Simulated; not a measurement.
# Li8Cl7S, PBE: a self-consistent calculation at fixed positions

Program: an electronic-structure code (development build), plane waves with its own PAW datasets. The cell is a crystal's, with a point defect. It was generated, and needn't be a real material.

## Input

Lengths are in Å, energies in eV and positions fractional. Keys for the starting density, mixing and convergence are left out.

```yaml
crystal:
  lattice:
    - [0.0, 5.21329257, 5.21329257]
    - [5.21329257, 0.0, 5.21329257]
    - [5.21329257, 5.21329257, 0.0]
  atoms:
    - { symbol: Li, position: [0.0, 0.0, 0.0] }
    - { symbol: Li, position: [0.006001665, 0.006001665, 0.493998335] }
    - { symbol: Li, position: [0.006001665, 0.493998335, 0.006001665] }
    - { symbol: Li, position: [0.006001665, 0.493998335, 0.493998335] }
    - { symbol: Li, position: [0.493998335, 0.006001665, 0.006001665] }
    - { symbol: Li, position: [0.493998335, 0.006001665, 0.493998335] }
    - { symbol: Li, position: [0.493998335, 0.493998335, 0.006001665] }
    - { symbol: Li, position: [0.5, 0.5, 0.5] }
    - { symbol: Cl, position: [0.25, 0.25, 0.25] }
    - { symbol: Cl, position: [0.25, 0.25, 0.75] }
    - { symbol: Cl, position: [0.25, 0.75, 0.25] }
    - { symbol: Cl, position: [0.25, 0.75, 0.75] }
    - { symbol: Cl, position: [0.75, 0.25, 0.25] }
    - { symbol: Cl, position: [0.75, 0.25, 0.75] }
    - { symbol: Cl, position: [0.75, 0.75, 0.25] }
    - { symbol: S, position: [0.75, 0.75, 0.75], spin: 1.0 }
kpoints:
  mp_grid: { grid: [3, 3, 3], shift: [0.0, 0.0, 0.0] }
magnetization:
  spin_polarized: true
scf:
  occupations: { method: fermi_dirac, width: 0.0292 }
hamiltonian:
  pseudopotentials: { kind: paw }
  xc: pbe
basis:
  ecutwfc: 420
```

## Result

- Free energy: -10122.0002 eV per cell, -632.6250 eV per atom (its zero depends on the PAW datasets)
- Energy extrapolated to zero smearing: -10121.9901 eV per cell
- Valence electrons: 79
- k-points at the start of the run: 4
- Spin: collinear
- Total spin moment of the cell: about 1.0 μB

Electrons near each atom are the smooth valence density's integral over a sphere (radii in Å: Li 1.40, Cl 1.28, S 1.32). The spheres may overlap, only waves up to 11 Å⁻¹ are summed, and the values aren't ionic charges. The spin moments are the program's own, from other spheres that don't overlap.

| Atom | Electrons | Spin moment, μB |
|---|---|---|
| Li 1 | 2.58 | 0.00 |
| Li 2 | 2.61 | 0.00 |
| Li 3 | 2.61 | 0.00 |
| Li 4 | 2.61 | 0.00 |
| Li 5 | 2.61 | 0.00 |
| Li 6 | 2.61 | 0.00 |
| Li 7 | 2.61 | 0.00 |
| Li 8 | 2.58 | 0.00 |
| Cl 9 | 6.27 | 0.00 |
| Cl 10 | 6.24 | 0.03 |
| Cl 11 | 6.24 | 0.03 |
| Cl 12 | 6.24 | 0.03 |
| Cl 13 | 6.24 | 0.03 |
| Cl 14 | 6.24 | 0.03 |
| Cl 15 | 6.24 | 0.03 |
| S 16 | 5.11 | 0.59 |

Long-wave Fourier components of the smooth valence density, as its integral over the cell times exp(-iG·r), in electrons:

| h k l | d, Å | Re | Im |
|---|---|---|---|
| 0 0 1 | 6.020 | 0.00 | -1.49 |
| 0 1 0 | 6.020 | 0.00 | -1.49 |
| 1 0 0 | 6.020 | 0.00 | -1.49 |
| 1 1 1 | 6.020 | 0.00 | 1.49 |
| 0 1 1 | 5.213 | 0.97 | 0.00 |
| 1 0 1 | 5.213 | 0.97 | 0.00 |
| 1 1 0 | 5.213 | 0.97 | 0.00 |
| 1 2 1 | 3.686 | -0.97 | 0.00 |
| 2 1 1 | 3.686 | -0.97 | 0.00 |
| 0 1 -1 | 3.686 | -0.97 | 0.00 |
| 1 0 -1 | 3.686 | -0.97 | 0.00 |
| 1 1 2 | 3.686 | -0.97 | 0.00 |
| 1 -1 0 | 3.686 | -0.97 | 0.00 |
| 0 1 2 | 3.144 | 0.00 | 0.82 |

This state isn't known to be the ground state.
